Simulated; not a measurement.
# O6Ba2YRu, PBE: a self-consistent calculation at fixed positions

Program: an electronic-structure code (development build), plane waves with its own PAW datasets. The cell is strained, with displaced atoms. It was generated, and needn't be a real material.

## Input

Lengths are in Å, energies in eV and positions fractional. Keys for the starting density, mixing and convergence are left out.

```yaml
crystal:
  lattice:
    - [0.03303, 4.255672, 4.116443]
    - [4.279784, -0.058685, 4.208158]
    - [4.190974, 4.258577, 0.030125]
  atoms:
    - { symbol: O, position: [0.734541, 0.278164, 0.248823] }
    - { symbol: O, position: [0.273437, 0.748267, 0.25507] }
    - { symbol: O, position: [0.262205, 0.754027, 0.715949] }
    - { symbol: O, position: [0.735479, 0.269026, 0.697644] }
    - { symbol: O, position: [0.271042, 0.2735, 0.731538] }
    - { symbol: O, position: [0.735936, 0.721818, 0.268685] }
    - { symbol: Ba, position: [0.261259, 0.267631, 0.246789] }
    - { symbol: Ba, position: [0.735755, 0.748659, 0.756215] }
    - { symbol: "Y", position: [0.024792, 0.987549, 0.991513] }
    - { symbol: Ru, position: [0.480166, 0.516258, 0.488114] }
kpoints:
  mp_grid: { grid: [4, 4, 4], shift: [0.5, 0.5, 0.5] }
magnetization:
  spin_polarized: false
scf:
  occupations: { method: fermi_dirac }
  lower_state_search: "off"
hamiltonian:
  pseudopotentials: { kind: paw }
  xc: pbe
basis:
  ecutwfc: 420
```

## Result

- Free energy: -25039.7839 eV per cell, -2503.9784 eV per atom (its zero depends on the PAW datasets)
- Energy extrapolated to zero smearing: -25039.6603 eV per cell
- Valence electrons: 83
- k-points at the start of the run: 32
- Spin: not polarised

Electrons near each atom are the smooth valence density's integral over a sphere (radii in Å: O 0.95, Ba 1.40, Y 1.40, Ru 1.40). The spheres may overlap, only waves up to 11 Å⁻¹ are summed, and the values aren't ionic charges.

| Atom | Electrons |
|---|---|
| O 1 | 5.63 |
| O 2 | 5.72 |
| O 3 | 5.69 |
| O 4 | 5.61 |
| O 5 | 5.71 |
| O 6 | 5.67 |
| Ba 7 | 7.36 |
| Ba 8 | 7.36 |
| Y 9 | 9.13 |
| Ru 10 | 16.03 |

Long-wave Fourier components of the smooth valence density, as its integral over the cell times exp(-iG·r), in electrons:

| h k l | d, Å | Re | Im |
|---|---|---|---|
| 0 1 0 | 4.961 | -8.90 | 2.00 |
| 1 1 1 | 4.871 | -8.65 | -1.62 |
| 0 0 1 | 4.823 | -8.76 | -0.94 |
| 1 0 0 | 4.817 | -9.26 | -2.64 |
| 1 0 1 | 4.286 | 18.8 | 1.45 |
| 0 1 1 | 4.217 | 18.5 | 2.34 |
| 1 1 0 | 4.146 | 18.9 | -1.58 |
| 1 -1 0 | 3.025 | 12.5 | -0.27 |
| 0 1 -1 | 3.001 | 12.9 | -2.07 |
| 1 2 1 | 3.000 | 12.8 | 0.33 |
| 1 1 2 | 2.987 | 13.3 | -1.67 |
| 2 1 1 | 2.959 | 12.6 | 1.04 |
| 1 0 -1 | 2.914 | 12.0 | -0.98 |
| 1 -1 1 | 2.599 | -2.40 | -2.83 |

This state isn't known to be the ground state.
